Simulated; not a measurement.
# BaCl2, a composed functional: a self-consistent calculation at fixed positions

Program: an electronic-structure code (development build), plane waves with its own PAW datasets. The cell matches entry 9009003 of the Crystallography Open Database, at 0.993 times its volume per atom.

## Input

Lengths are in Å, energies in eV and positions fractional. Keys for the starting density, mixing and convergence are left out.

```yaml
crystal:
  lattice:
    - [0.0, 3.661692, 3.661692]
    - [3.661692, 0.0, 3.661692]
    - [3.661692, 3.661692, 0.0]
  atoms:
    - { symbol: Ba, position: [0.0, 0.0, 0.0] }
    - { symbol: Cl, position: [0.25, 0.25, 0.25] }
    - { symbol: Cl, position: [0.75, 0.75, 0.75] }
kpoints:
  mp_grid: { grid: [4, 4, 4], shift: [0.0, 0.0, 0.0] }
magnetization:
  spin_polarized: false
scf:
  occupations: { method: fermi_dirac }
  lower_state_search: "off"
hamiltonian:
  pseudopotentials: { kind: paw }
  xc:
    exchange: { pbe: { weight: 1.0, kappa: 0.8, mu: 0.2039 } }
    correlation: lda
basis:
  ecutwfc: 420
```

## Result

- Free energy: -8194.9682 eV per cell, -2731.6561 eV per atom (its zero depends on the PAW datasets)
- Energy extrapolated to zero smearing: -8194.9682 eV per cell
- Valence electrons: 24
- k-points at the start of the run: 8
- Spin: not polarised

Electrons near each atom are the smooth valence density's integral over a sphere (radii in Å: Ba 1.40, Cl 1.28). The spheres may overlap, only waves up to 11 Å⁻¹ are summed, and the values aren't ionic charges.

| Atom | Electrons |
|---|---|
| Ba 1 | 7.33 |
| Cl 2 | 6.28 |
| Cl 3 | 6.28 |

Long-wave Fourier components of the smooth valence density, as its integral over the cell times exp(-iG·r), in electrons:

| h k l | d, Å | Re | Im |
|---|---|---|---|
| 0 0 1 | 4.228 | 5.49 | 0.00 |
| 0 1 0 | 4.228 | 5.49 | 0.00 |
| 1 0 0 | 4.228 | 5.49 | 0.00 |
| 1 1 1 | 4.228 | 5.49 | 0.00 |
| 0 1 1 | 3.662 | -4.43 | 0.00 |
| 1 0 1 | 3.662 | -4.43 | 0.00 |
| 1 1 0 | 3.662 | -4.43 | 0.00 |
| 0 1 -1 | 2.589 | 8.12 | 0.00 |
| 1 0 -1 | 2.589 | 8.12 | 0.00 |
| 1 1 2 | 2.589 | 8.12 | 0.00 |
| 1 -1 0 | 2.589 | 8.12 | 0.00 |
| 1 2 1 | 2.589 | 8.12 | 0.00 |
| 2 1 1 | 2.589 | 8.12 | 0.00 |
| 0 1 2 | 2.208 | 1.55 | 0.00 |

This state isn't known to be the ground state.
